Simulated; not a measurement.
# B2Be4O6F2, a composed functional: a self-consistent calculation at fixed positions

Program: an electronic-structure code (development build), plane waves with its own PAW datasets. The cell is strained, with displaced atoms. It was generated, and needn't be a real material.

## Input

Lengths are in Å, energies in eV and positions fractional. Keys for the starting density, mixing and convergence are left out.

```yaml
crystal:
  lattice:
    - [4.561946, -0.024235, 0.032028]
    - [-2.301961, 3.905281, 0.021767]
    - [-2.227998, 1.391527, 8.397868]
  atoms:
    - { symbol: B, position: [0.745805, 0.255914, 0.249803] }
    - { symbol: B, position: [0.256427, 0.75797, 0.752039] }
    - { symbol: Be, position: [0.427255, 0.559597, 0.301751] }
    - { symbol: Be, position: [0.056936, 0.938964, 0.183336] }
    - { symbol: Be, position: [0.555203, 0.425561, 0.691177] }
    - { symbol: Be, position: [0.954696, 0.068833, 0.813274] }
    - { symbol: O, position: [0.050345, 0.236728, 0.254916] }
    - { symbol: O, position: [0.751928, 0.584873, 0.244646] }
    - { symbol: O, position: [0.442767, 0.941734, 0.245732] }
    - { symbol: O, position: [0.939825, 0.744207, 0.752152] }
    - { symbol: O, position: [0.251414, 0.438616, 0.761025] }
    - { symbol: O, position: [0.556097, 0.064658, 0.745774] }
    - { symbol: F, position: [0.504308, 0.489768, 0.505507] }
    - { symbol: F, position: [0.973879, 0.980673, 0.99291] }
kpoints:
  mp_grid: { grid: [5, 5, 2], shift: [0.5, 0.5, 0.5] }
magnetization:
  spin_polarized: false
scf:
  occupations: { method: fermi_dirac }
  lower_state_search: "off"
hamiltonian:
  pseudopotentials: { kind: paw }
  xc: { exchange: { slater: 0.7, rpbe: 0.3 }, correlation: pbe }
basis:
  ecutwfc: 420
```

## Result

- Free energy: -5574.1461 eV per cell, -398.1533 eV per atom (its zero depends on the PAW datasets)
- Energy extrapolated to zero smearing: -5574.1461 eV per cell
- Valence electrons: 64
- k-points at the start of the run: 25
- Spin: not polarised

Electrons near each atom are the smooth valence density's integral over a sphere (radii in Å: B 1.15, Be 1.31, O 0.95, F 0.96). The spheres may overlap, only waves up to 11 Å⁻¹ are summed, and the values aren't ionic charges.

| Atom | Electrons |
|---|---|
| B 1 | 4.71 |
| B 2 | 5.06 |
| Be 3 | 4.20 |
| Be 4 | 4.56 |
| Be 5 | 4.67 |
| Be 6 | 4.85 |
| O 7 | 5.90 |
| O 8 | 5.91 |
| O 9 | 5.92 |
| O 10 | 5.90 |
| O 11 | 5.93 |
| O 12 | 5.95 |
| F 13 | 6.76 |
| F 14 | 6.80 |

Long-wave Fourier components of the smooth valence density, as the integral over the cell of the density times exp(-iG·r), in electrons:

| h k l | d, Å | Re | Im |
|---|---|---|---|
| 0 0 1 | 8.399 | 0.69 | 0.59 |
| 0 0 2 | 4.200 | -25.1 | 0.36 |
| 1 -1 -1 | 3.905 | -0.49 | 1.18 |
| 1 0 0 | 3.884 | -0.08 | 1.29 |
| 0 1 0 | 3.836 | 0.56 | 0.77 |
| 1 -1 0 | 3.776 | 9.24 | -0.49 |
| 0 1 1 | 3.740 | 8.82 | 0.64 |
| 1 0 -1 | 3.717 | 7.77 | 0.79 |
| 1 0 1 | 3.360 | 17.0 | 0.40 |
| 1 -1 -2 | 3.345 | 17.0 | -0.94 |
| 0 1 -1 | 3.283 | 15.0 | 2.12 |
| 1 -1 1 | 3.115 | 0.88 | 0.41 |
| 0 1 2 | 3.110 | -0.09 | 0.01 |
| 1 0 -2 | 3.060 | -0.98 | -0.89 |

This state isn't known to be the ground state.
